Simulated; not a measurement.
# Nd2Ru2As2, r2SCAN: a self-consistent calculation at fixed positions

Program: an electronic-structure code (development build), plane waves with its own PAW datasets. The cell is a known structure type with other elements put in, then strained and with its atoms displaced. It was generated, and needn't be a real material.

## Input

Lengths are in Å, energies in eV and positions fractional. Keys for the starting density, mixing and convergence are left out.

```yaml
crystal:
  lattice:
    - [2.188616, 3.774699, 0.005623]
    - [-2.168446, 3.763054, 0.004642]
    - [0.001785, 0.010784, 7.935719]
  atoms:
    - { symbol: Nd, position: [0.989325, 0.997907, 0.496747] }
    - { symbol: Nd, position: [0.996547, 0.053026, 0.980517] }
    - { symbol: Ru, position: [0.666453, 0.630518, 0.731656] }
    - { symbol: Ru, position: [0.329352, 0.339672, 0.252391] }
    - { symbol: As, position: [0.35073, 0.346241, 0.779077] }
    - { symbol: As, position: [0.602981, 0.713545, 0.236159] }
kpoints:
  mp_grid: { grid: [5, 5, 3], shift: [0.0, 0.5, 0.0] }
magnetization:
  spin_polarized: false
scf:
  occupations: { method: gaussian, width: 0.0245 }
  lower_state_search: standard
hamiltonian:
  pseudopotentials: { kind: paw }
  xc: r2scan
basis:
  ecutwfc: 500
```

## Result

- Free energy: -36199.6455 eV per cell, -6033.2742 eV per atom (its zero depends on the PAW datasets)
- Energy extrapolated to zero smearing: -36199.6401 eV per cell
- Valence electrons: 90
- k-points at the start of the run: 38
- Spin: not polarised

Electrons near each atom are the smooth valence density's integral over a sphere (radii in Å: Nd 1.40, Ru 1.40, As 1.40). The spheres may overlap, only waves up to 11 Å⁻¹ are summed, and the values aren't ionic charges.

| Atom | Electrons |
|---|---|
| Nd 1 | 11.50 |
| Nd 2 | 11.54 |
| Ru 3 | 15.26 |
| Ru 4 | 15.20 |
| As 5 | 14.41 |
| As 6 | 14.34 |

Long-wave Fourier components of the smooth valence density, as its integral over the cell times exp(-iG·r), in electrons:

| h k l | d, Å | Re | Im |
|---|---|---|---|
| 0 0 1 | 7.936 | 1.76 | 0.98 |
| 0 0 2 | 3.968 | -28.9 | 2.32 |
| 1 0 0 | 3.781 | -10.6 | -1.76 |
| 1 1 0 | 3.769 | -1.12 | -2.55 |
| 0 1 0 | 3.764 | -7.01 | -2.30 |
| 1 0 1 | 3.416 | -4.89 | 0.60 |
| 1 0 -1 | 3.411 | 2.33 | -5.20 |
| 1 1 1 | 3.408 | -1.03 | 2.94 |
| 0 1 1 | 3.402 | 1.88 | -8.54 |
| 1 1 -1 | 3.401 | -1.01 | -4.69 |
| 0 1 -1 | 3.399 | -3.61 | 0.47 |
| 1 0 2 | 2.740 | 38.1 | 4.10 |
| 1 1 2 | 2.736 | 18.0 | 1.01 |
| 1 0 -2 | 2.735 | 26.8 | 0.48 |

This state isn't known to be the ground state.
